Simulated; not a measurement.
# Rh2Ga3VCl2, a composed functional: a self-consistent calculation at fixed positions

Program: an electronic-structure code (development build), plane waves with its own PAW datasets. The cell is a stack of two films. It was generated, and needn't be a real material.

## Input

Lengths are in Å, energies in eV and positions fractional. Keys for the starting density, mixing and convergence are left out.

```yaml
crystal:
  lattice:
    - [6.214194, 0.134948, -0.140447]
    - [0.583458, -3.79143, -0.039407]
    - [-0.147476, 0.041882, 6.60237]
  atoms:
    - { symbol: Rh, position: [0.016222, 0.271624, 0.368708], spin: -0.69 }
    - { symbol: Rh, position: [0.295109, 0.642064, 0.388199], spin: -2.0 }
    - { symbol: Ga, position: [0.983014, 0.777924, 0.127221] }
    - { symbol: Ga, position: [0.344482, 0.108691, 0.108564] }
    - { symbol: Ga, position: [0.631187, 0.472015, 0.145912] }
    - { symbol: V, position: [0.356437, 0.262068, 0.75524], spin: -3.75 }
    - { symbol: Cl, position: [0.619598, 0.7709, 0.902972] }
    - { symbol: Cl, position: [0.113329, 0.75793, 0.614806] }
kpoints:
  mp_grid: { grid: [3, 5, 3], shift: [0.0, 0.0, 0.5] }
magnetization:
  spin_polarized: true
scf:
  occupations: { method: fermi_dirac }
  lower_state_search: "off"
hamiltonian:
  pseudopotentials: { kind: paw }
  xc: { exchange: r2scan, correlation: pbesol }
basis:
  ecutwfc: 500
```

## Result

- Free energy: -29323.0806 eV per cell, -3665.3851 eV per atom (its zero depends on the PAW datasets)
- Valence electrons: 100
- Spin: collinear
- Total spin moment of the cell: about -2.4 μB

Electrons near each atom are the smooth valence density's integral over a sphere (radii in Å: Rh 1.40, Ga 1.40, V 1.40, Cl 1.28). The spheres may overlap, only waves up to 11 Å⁻¹ are summed, and the values aren't ionic charges. The spin moments are the program's own, from other spheres that don't overlap.

| Atom | Electrons | Spin moment, μB |
|---|---|---|
| Rh 1 | 16.45 | 0.21 |
| Rh 2 | 17.05 | 0.16 |
| Ga 3 | 12.14 | 0.01 |
| Ga 4 | 12.33 | 0.01 |
| Ga 5 | 12.57 | 0.01 |
| V 6 | 11.94 | -2.41 |
| Cl 7 | 6.58 | 0.01 |
| Cl 8 | 6.91 | 0.02 |

Long-wave Fourier components of the smooth valence density, as its integral over the cell times exp(-iG·r), in electrons:

| h k l | d, Å | Re | Im |
|---|---|---|---|
| 0 0 1 | 6.597 | 3.29 | -27.7 |
| 1 0 0 | 6.158 | 1.04 | -24.8 |
| 1 0 -1 | 4.600 | -14.5 | 26.4 |
| 1 0 1 | 4.409 | -13.6 | 2.93 |
| 0 1 0 | 3.803 | -9.92 | -1.64 |
| 1 1 0 | 3.442 | 0.16 | 0.52 |
| 0 1 -1 | 3.315 | 5.14 | -5.67 |
| 0 0 2 | 3.298 | -6.96 | -4.65 |
| 0 1 1 | 3.275 | 11.0 | 8.69 |
| 1 1 -1 | 3.099 | -1.41 | 13.0 |
| 2 0 0 | 3.079 | 5.04 | 6.21 |
| 1 -1 0 | 3.062 | 8.70 | -10.5 |
| 1 1 1 | 3.007 | -22.6 | -10.1 |
| 1 0 -2 | 2.961 | -4.03 | -2.18 |

This state isn't known to be the ground state.
